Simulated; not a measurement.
# O4PrClBi2, PBE: a self-consistent calculation at fixed positions

Program: an electronic-structure code (development build), plane waves with its own PAW datasets. The cell is strained, with displaced atoms. It was generated, and needn't be a real material.

## Input

Lengths are in Å, energies in eV and positions fractional. Keys for the starting density, mixing and convergence are left out.

```yaml
crystal:
  lattice:
    - [3.905305, 0.045569, 0.035857]
    - [0.045569, 3.926938, 0.012504]
    - [0.082377, 0.028726, 8.940936]
  atoms:
    - { symbol: O, position: [0.48651, 0.01142, 0.852678] }
    - { symbol: O, position: [0.002134, 0.490673, 0.825725] }
    - { symbol: O, position: [0.462712, 0.035956, 0.186839] }
    - { symbol: O, position: [0.015524, 0.426527, 0.152759] }
    - { symbol: Pr, position: [0.010643, 0.975907, 0.993587] }
    - { symbol: Cl, position: [0.952973, 0.98396, 0.520682] }
    - { symbol: Bi, position: [0.515719, 0.475249, 0.726516] }
    - { symbol: Bi, position: [0.511332, 0.461236, 0.265914] }
kpoints:
  mp_grid: { grid: [5, 5, 2], shift: [0.0, 0.0, 0.0] }
magnetization:
  spin_polarized: false
scf:
  occupations: { method: fermi_dirac }
  lower_state_search: "off"
hamiltonian:
  pseudopotentials: { kind: paw }
  xc: pbe
basis:
  ecutwfc: 420
```

## Result

- Free energy: -35079.8942 eV per cell, -4384.9868 eV per atom (its zero depends on the PAW datasets)
- Energy extrapolated to zero smearing: -35079.6573 eV per cell
- Valence electrons: 74
- k-points at the start of the run: 26
- Spin: not polarised

Electrons near each atom are the smooth valence density's integral over a sphere (radii in Å: O 0.95, Pr 1.40, Cl 1.28, Bi 1.40). The spheres may overlap, only waves up to 11 Å⁻¹ are summed, and the values aren't ionic charges.

| Atom | Electrons |
|---|---|
| O 1 | 5.74 |
| O 2 | 5.74 |
| O 3 | 5.85 |
| O 4 | 5.73 |
| Pr 5 | 10.52 |
| Cl 6 | 6.18 |
| Bi 7 | 12.82 |
| Bi 8 | 13.19 |

Long-wave Fourier components of the smooth valence density, as the integral over the cell of the density times exp(-iG·r), in electrons:

| h k l | d, Å | Re | Im |
|---|---|---|---|
| 0 0 1 | 8.940 | 13.5 | 0.90 |
| 0 0 2 | 4.470 | -17.4 | -0.98 |
| 0 1 0 | 3.926 | -6.54 | -6.30 |
| 1 0 0 | 3.904 | -7.25 | 0.35 |
| 0 1 1 | 3.603 | 1.84 | -1.59 |
| 1 0 1 | 3.602 | 4.07 | -1.11 |
| 0 1 -1 | 3.587 | 8.13 | -0.49 |
| 1 0 -1 | 3.554 | 6.89 | -4.76 |
| 0 0 3 | 2.980 | -9.19 | 3.92 |
| 1 0 2 | 2.967 | 23.6 | -1.08 |
| 0 1 2 | 2.959 | 21.0 | 7.24 |
| 0 1 -2 | 2.941 | 25.0 | 4.10 |
| 1 0 -2 | 2.914 | 23.7 | 1.81 |
| 1 1 0 | 2.801 | 5.39 | 1.41 |

This state isn't known to be the ground state. Spin polarisation was switched off, and a magnetic state may lie much lower.
